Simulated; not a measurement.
# Br6InCs2, a composed functional: a self-consistent calculation at fixed positions

Program: an electronic-structure code (development build), plane waves with its own PAW datasets. The cell is a known structure type with other elements put in, then strained and with its atoms displaced. It was generated, and needn't be a real material.

## Input

Lengths are in Å, energies in eV and positions fractional. Keys for the starting density, mixing and convergence are left out.

```yaml
crystal:
  lattice:
    - [-0.14275, 5.220819, 5.226708]
    - [5.216249, -0.039069, 5.123027]
    - [5.243604, 5.144493, -0.066424]
  atoms:
    - { symbol: Br, position: [0.713444, 0.299241, 0.225126] }
    - { symbol: Br, position: [0.260959, 0.715637, 0.247018] }
    - { symbol: Br, position: [0.240456, 0.733959, 0.768374] }
    - { symbol: Br, position: [0.791095, 0.231944, 0.72185] }
    - { symbol: Br, position: [0.229491, 0.249128, 0.765733] }
    - { symbol: Br, position: [0.732092, 0.773632, 0.243288] }
    - { symbol: In, position: [0.48193, 0.534228, 0.504434] }
    - { symbol: Cs, position: [0.248524, 0.297036, 0.248258] }
    - { symbol: Cs, position: [0.737236, 0.740289, 0.732119] }
kpoints:
  mp_grid: { grid: [2, 2, 2], shift: [0, 0, 0] }
magnetization:
  spin_polarized: false
scf:
  occupations: { method: fermi_dirac, width: 0.1234 }
hamiltonian:
  pseudopotentials: { kind: paw }
  xc: { exchange: pbesol, correlation: pbesol, exx: { coeff: 0.078 } }
basis:
  ecutwfc: 420
```

## Result

The hybrid ran on the mesh above. Its free energy and density were then corrected to a 3×3×3 mesh, by adding the change that a PBEsol run showed between the two meshes.

- Free energy: -33178.5466 eV per cell, -3686.5052 eV per atom (its zero depends on the PAW datasets)
- Valence electrons: 73
- k-points at the start of the run: 8
- Spin: not polarised

Electrons near each atom are the smooth valence density's integral over a sphere (radii in Å: Br 1.40, In 1.40, Cs 1.40). The spheres may overlap, only waves up to 11 Å⁻¹ are summed, and the values aren't ionic charges.

| Atom | Electrons |
|---|---|
| Br 1 | 6.02 |
| Br 2 | 6.11 |
| Br 3 | 6.12 |
| Br 4 | 6.00 |
| Br 5 | 6.00 |
| Br 6 | 6.08 |
| In 7 | 11.49 |
| Cs 8 | 6.71 |
| Cs 9 | 6.69 |

Long-wave Fourier components of the smooth valence density, as its integral over the cell times exp(-iG·r), in electrons:

| h k l | d, Å | Re | Im |
|---|---|---|---|
| 1 0 0 | 6.170 | -11.2 | -1.56 |
| 0 0 1 | 6.052 | -10.2 | 0.17 |
| 0 1 0 | 6.010 | -15.0 | 2.62 |
| 1 1 1 | 5.952 | -6.30 | 1.44 |
| 0 1 1 | 5.298 | 8.60 | 0.71 |
| 1 1 0 | 5.206 | 8.95 | -0.30 |
| 1 0 1 | 5.201 | 8.52 | 2.96 |
| 1 0 -1 | 3.775 | 9.13 | -3.11 |
| 1 -1 0 | 3.753 | 9.58 | 6.46 |
| 2 1 1 | 3.692 | 8.85 | 1.10 |
| 1 1 2 | 3.672 | 8.92 | -3.19 |
| 0 1 -1 | 3.667 | 8.55 | -4.20 |
| 1 2 1 | 3.655 | 7.71 | -1.22 |
| 1 -1 -1 | 3.235 | -7.06 | -2.95 |

This state isn't known to be the ground state.
